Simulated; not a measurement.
# Bi2Ru2Te, r2SCAN +U with spin-orbit coupling: a self-consistent calculation at fixed positions

Program: an electronic-structure code (development build), plane waves with its own PAW datasets. The cell is a known structure type with other elements put in, at an estimated volume. It was generated, and needn't be a real material.

## Input

Lengths are in Å, energies in eV and positions fractional. Keys for the starting density, mixing and convergence are left out.

```yaml
crystal:
  lattice:
    - [3.935298, 0.0, 0.0]
    - [-1.967649, 3.408074, 0.0]
    - [-1.967649, 1.136025, 9.137202]
  atoms:
    - { symbol: Bi, position: [0.39806, 0.60194, 0.19418] }
    - { symbol: Bi, position: [0.60194, 0.39806, 0.80582] }
    - { symbol: Ru, position: [0.2116, 0.7884, 0.6348], spin: 2, spin_axis: [-0.11861, 0.94019, 0.31934] }
    - { symbol: Ru, position: [0.7884, 0.2116, 0.3652], spin: 2, spin_axis: [-0.11861, 0.94019, 0.31934] }
    - { symbol: Te, position: [0.0, 0.0, 0.0] }
kpoints:
  mp_grid: { grid: [5, 5, 2], shift: [0.0, 0.0, 0.0] }
magnetization:
  noncollinear: true
  spin_orbit: true
scf:
  occupations: { method: fermi_dirac }
hamiltonian:
  pseudopotentials: { kind: paw_fr }
  xc: r2scan
  hubbard:
    projectors: all-electron-ortho-atomic
    sites: [{ species: Ru, l: d, u_eff: 3.96 }]
basis:
  ecutwfc: 500
```

## Result

- Free energy: -43496.3811 eV per cell, -8699.2762 eV per atom (its zero depends on the PAW datasets)
- Energy extrapolated to zero smearing: -43496.3635 eV per cell
- Valence electrons: 78
- k-points at the start of the run: 26
- Spin: spinor wavefunctions
- Total spin moment of the cell: about (-0.5, 3.6, 1.2) μB

Electrons near each atom are the smooth valence density's integral over a sphere (radii in Å: Bi 1.40, Ru 1.40, Te 1.40). The spheres may overlap, only waves up to 11 Å⁻¹ are summed, and the values aren't ionic charges. The spin moments are the program's own, under a smooth weight round each atom that overlaps its neighbours', so an atom can show some of a neighbour's spin and they needn't add up to the total.

| Atom | Electrons | Spin moment (x, y, z), μB |
|---|---|---|
| Bi 1 | 13.08 | 0.00, -0.02, -0.01 |
| Bi 2 | 13.08 | 0.00, -0.02, -0.01 |
| Ru 3 | 14.87 | -0.18, 1.45, 0.49 |
| Ru 4 | 14.87 | -0.18, 1.45, 0.49 |
| Te 5 | 14.34 | 0.00, 0.02, 0.01 |

Eigenvalues of the Hubbard occupation matrices (spin and orbital together):

- Ru 3 4d: 0.04 0.05 0.82 0.84 0.89 0.89 0.95 0.97 0.98 0.98
- Ru 4 4d: 0.04 0.05 0.82 0.84 0.89 0.89 0.95 0.97 0.98 0.98

Long-wave Fourier components of the smooth valence density, as its integral over the cell times exp(-iG·r), in electrons:

| h k l | d, Å | Re | Im |
|---|---|---|---|
| 0 0 1 | 9.137 | 4.38 | 0.00 |
| 0 0 2 | 4.569 | -7.68 | 0.00 |
| 0 1 0 | 3.382 | 1.14 | 0.00 |
| 1 0 0 | 3.382 | 1.16 | 0.00 |
| 1 -1 -1 | 3.382 | 1.16 | 0.00 |
| 0 1 1 | 3.307 | -3.48 | 0.00 |
| 1 0 -1 | 3.307 | -3.52 | 0.00 |
| 1 -1 0 | 3.307 | -3.52 | 0.00 |
| 0 1 -1 | 3.051 | 7.31 | 0.00 |
| 1 0 1 | 3.051 | 7.34 | 0.00 |
| 1 -1 -2 | 3.051 | 7.33 | 0.00 |
| 0 0 3 | 3.046 | 11.8 | 0.00 |
| 0 1 2 | 2.894 | 41.8 | 0.00 |
| 1 0 -2 | 2.894 | 41.8 | 0.00 |

This state isn't known to be the ground state.
